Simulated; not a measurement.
# Tl2S4Cr2, a composed functional: a self-consistent calculation at fixed positions

Program: an electronic-structure code (development build), plane waves with its own PAW datasets. The cell is strained, with displaced atoms. It was generated, and needn't be a real material.

## Input

Lengths are in Å, energies in eV and positions fractional. Keys for the starting density, mixing and convergence are left out.

```yaml
crystal:
  lattice:
    - [5.093451, 2.947915, -0.005002]
    - [-1.731802, 3.006779, 0.011085]
    - [-1.73142, 1.02891, 6.969443]
  atoms:
    - { symbol: Tl, position: [0.060652, 0.743071, 0.49353] }
    - { symbol: Tl, position: [0.557389, 0.202851, 0.514921] }
    - { symbol: S, position: [0.197162, 0.439004, 0.166928] }
    - { symbol: S, position: [0.663384, 0.88622, 0.174869] }
    - { symbol: Cr, position: [0.00242, 0.954754, 0.013249] }
    - { symbol: Cr, position: [0.492351, 0.454768, 0.998493] }
    - { symbol: S, position: [0.312309, 0.083534, 0.8239] }
    - { symbol: S, position: [0.787952, 0.564545, 0.842043] }
kpoints:
  mp_grid: { grid: [3, 5, 3], shift: [0.5, 0.5, 0.5] }
magnetization:
  spin_polarized: false
scf:
  occupations: { method: fermi_dirac }
  lower_state_search: "off"
hamiltonian:
  pseudopotentials: { kind: paw }
  xc:
    exchange: { pbe: { weight: 1.0, kappa: 0.888, mu: 0.171 } }
    correlation: pbe
basis:
  ecutwfc: 420
```

## Result

- Free energy: -33025.3703 eV per cell, -4128.1713 eV per atom (its zero depends on the PAW datasets)
- Energy extrapolated to zero smearing: -33025.2059 eV per cell
- Valence electrons: 78
- k-points at the start of the run: 23
- Spin: not polarised

Electrons near each atom are the smooth valence density's integral over a sphere (radii in Å: Tl 1.40, S 1.32, Cr 1.40). The spheres may overlap, only waves up to 11 Å⁻¹ are summed, and the values aren't ionic charges.

| Atom | Electrons |
|---|---|
| Tl 1 | 11.23 |
| Tl 2 | 11.25 |
| S 3 | 5.61 |
| S 4 | 5.48 |
| Cr 5 | 13.82 |
| Cr 6 | 14.17 |
| S 7 | 5.51 |
| S 8 | 5.52 |

Long-wave Fourier components of the smooth valence density, as its integral over the cell times exp(-iG·r), in electrons:

| h k l | d, Å | Re | Im |
|---|---|---|---|
| 0 0 1 | 6.963 | 13.1 | -0.47 |
| 1 0 0 | 5.826 | -1.70 | -1.17 |
| 1 0 -1 | 4.815 | 0.17 | 1.77 |
| 1 0 1 | 4.187 | -1.06 | -2.41 |
| 0 0 2 | 3.482 | 29.2 | -2.21 |
| 0 1 1 | 3.372 | -0.25 | -0.28 |
| 0 1 0 | 3.362 | 1.19 | 0.89 |
| 1 0 -2 | 3.194 | 0.79 | -0.53 |
| 1 1 0 | 2.959 | 12.8 | 17.9 |
| 1 -1 -1 | 2.959 | 16.6 | 7.24 |
| 2 0 0 | 2.913 | 21.1 | -9.31 |
| 1 1 1 | 2.880 | 16.3 | -8.03 |
| 1 -1 0 | 2.866 | 12.1 | -16.1 |
| 2 0 -1 | 2.833 | 10.5 | 10.1 |

This state isn't known to be the ground state.
